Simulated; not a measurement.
# Ba3O6Zn3, r2SCAN: a self-consistent calculation at fixed positions

Program: an electronic-structure code (development build), plane waves with its own PAW datasets. The cell is strained, with displaced atoms. It was generated, and needn't be a real material.

## Input

Lengths are in Å, energies in eV and positions fractional. Keys for the starting density, mixing and convergence are left out.

```yaml
crystal:
  lattice:
    - [5.855381, 0.040567, -0.144956]
    - [-2.892558, 5.025858, -0.088672]
    - [-0.16584, -0.212889, 6.760808]
  atoms:
    - { symbol: Ba, position: [0.337551, 0.984002, 0.332539] }
    - { symbol: Ba, position: [0.006298, 0.348632, 0.670935] }
    - { symbol: Ba, position: [0.657803, 0.671239, 0.997565] }
    - { symbol: O, position: [0.704977, 0.128727, 0.042294] }
    - { symbol: O, position: [0.893623, 0.596283, 0.36563] }
    - { symbol: O, position: [0.419968, 0.286479, 0.704141] }
    - { symbol: O, position: [0.111341, 0.693752, 0.950755] }
    - { symbol: O, position: [0.566276, 0.872519, 0.631858] }
    - { symbol: O, position: [0.314469, 0.431182, 0.280407] }
    - { symbol: Zn, position: [0.406026, 0.008, 0.84228] }
    - { symbol: Zn, position: [0.99675, 0.408179, 0.145306] }
    - { symbol: Zn, position: [0.598124, 0.588238, 0.499305] }
kpoints:
  mp_grid: { grid: [4, 4, 3], shift: [0.0, 0.5, 0.5] }
magnetization:
  spin_polarized: false
scf:
  occupations: { method: cold, width: 0.0123 }
  lower_state_search: "off"
hamiltonian:
  pseudopotentials: { kind: paw }
  xc: r2scan
basis:
  ecutwfc: 500
```

## Result

- Free energy: -31292.8533 eV per cell, -2607.7378 eV per atom (its zero depends on the PAW datasets)
- Energy extrapolated to zero smearing: -31292.8533 eV per cell
- Valence electrons: 102
- k-points at the start of the run: 24
- Spin: not polarised

Electrons near each atom are the smooth valence density's integral over a sphere (radii in Å: Ba 1.40, O 0.95, Zn 1.40). The spheres may overlap, only waves up to 11 Å⁻¹ are summed, and the values aren't ionic charges.

| Atom | Electrons |
|---|---|
| Ba 1 | 7.43 |
| Ba 2 | 7.40 |
| Ba 3 | 7.43 |
| O 4 | 5.77 |
| O 5 | 5.68 |
| O 6 | 5.70 |
| O 7 | 5.70 |
| O 8 | 5.69 |
| O 9 | 5.68 |
| Zn 10 | 11.93 |
| Zn 11 | 12.14 |
| Zn 12 | 11.73 |

Long-wave Fourier components of the smooth valence density, as the integral over the cell of the density times exp(-iG·r), in electrons:

| h k l | d, Å | Re | Im |
|---|---|---|---|
| 0 0 1 | 6.745 | 2.53 | 0.67 |
| 1 0 0 | 5.085 | -12.4 | -0.28 |
| 0 1 0 | 5.038 | -12.7 | 1.01 |
| 1 -1 0 | 5.034 | -13.3 | -1.27 |
| 1 0 -1 | 4.213 | 8.33 | 13.0 |
| 0 1 -1 | 4.164 | 7.99 | -18.7 |
| 1 -1 -1 | 4.054 | -21.3 | 1.83 |
| 1 -1 1 | 4.014 | -16.4 | 0.74 |
| 1 0 1 | 3.923 | 11.6 | -16.6 |
| 0 1 1 | 3.920 | 8.30 | 11.4 |
| 0 0 2 | 3.372 | 1.40 | -0.69 |
| 1 1 0 | 2.928 | -22.1 | -9.96 |
| 2 -1 0 | 2.925 | -22.6 | 10.6 |
| 1 0 -2 | 2.911 | -12.0 | 24.2 |

This state isn't known to be the ground state.
